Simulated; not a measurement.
# Sr2GaTaO6, r2SCAN: a self-consistent calculation at fixed positions

Program: an electronic-structure code (development build), plane waves with its own PAW datasets. The cell is strained, with displaced atoms. It was generated, and needn't be a real material.

## Input

Lengths are in Å, energies in eV and positions fractional. Keys for the starting density, mixing and convergence are left out.

```yaml
crystal:
  lattice:
    - [0.005084, 5.606829, 0.004176]
    - [5.593083, 0.005084, 0.001034]
    - [2.798352, 2.803, -3.973363]
  atoms:
    - { symbol: Sr, position: [0.740339, 0.249259, 0.506212] }
    - { symbol: Sr, position: [0.261722, 0.760149, 0.469071] }
    - { symbol: Ga, position: [0.994601, 0.986886, 0.995257] }
    - { symbol: Ta, position: [0.508401, 0.527747, 0.985938] }
    - { symbol: O, position: [0.26812, 0.24016, 0.503224] }
    - { symbol: O, position: [0.738798, 0.755618, 0.506111] }
    - { symbol: O, position: [0.24722, 0.289977, 0.978515] }
    - { symbol: O, position: [0.264406, 0.747258, 0.016214] }
    - { symbol: O, position: [0.786202, 0.745707, 0.980207] }
    - { symbol: O, position: [0.732126, 0.212192, 0.020066] }
kpoints:
  mp_grid: { grid: [4, 4, 5], shift: [0.5, 0.5, 0.5] }
magnetization:
  spin_polarized: false
scf:
  occupations: { method: fermi_dirac, width: 0.0566 }
  lower_state_search: "off"
hamiltonian:
  pseudopotentials: { kind: paw }
  xc: r2scan
basis:
  ecutwfc: 500
```

## Result

- Free energy: -24270.4568 eV per cell, -2427.0457 eV per atom (its zero depends on the PAW datasets)
- Energy extrapolated to zero smearing: -24270.4568 eV per cell
- Valence electrons: 82
- k-points at the start of the run: 40
- Spin: not polarised

Electrons near each atom are the smooth valence density's integral over a sphere (radii in Å: Sr 1.40, Ga 1.40, Ta 1.40, O 0.95). The spheres may overlap, only waves up to 11 Å⁻¹ are summed, and the values aren't ionic charges.

| Atom | Electrons |
|---|---|
| Sr 1 | 8.02 |
| Sr 2 | 8.04 |
| Ga 3 | 12.91 |
| Ta 4 | 12.09 |
| O 5 | 5.77 |
| O 6 | 5.82 |
| O 7 | 5.75 |
| O 8 | 5.87 |
| O 9 | 5.85 |
| O 10 | 5.76 |

Long-wave Fourier components of the smooth valence density, as its integral over the cell times exp(-iG·r), in electrons:

| h k l | d, Å | Re | Im |
|---|---|---|---|
| 1 0 0 | 4.585 | -0.18 | 0.70 |
| 1 0 1 | 4.579 | 2.17 | 0.48 |
| 0 1 0 | 4.576 | 2.31 | 2.58 |
| 0 1 1 | 4.574 | 1.59 | 1.91 |
| 0 0 1 | 3.976 | 16.6 | 0.57 |
| 1 1 1 | 3.963 | 16.3 | 0.60 |
| 1 -1 0 | 3.956 | 16.2 | 1.19 |
| 1 1 0 | 2.809 | 14.1 | 2.50 |
| 1 -1 -1 | 2.805 | 14.0 | -1.89 |
| 1 1 2 | 2.805 | 13.9 | 1.71 |
| 2 0 1 | 2.803 | 14.6 | 2.17 |
| 1 -1 1 | 2.803 | 14.1 | 5.69 |
| 0 2 1 | 2.796 | 14.5 | -0.15 |
| 1 0 -1 | 2.398 | 5.21 | 0.32 |

This state isn't known to be the ground state.
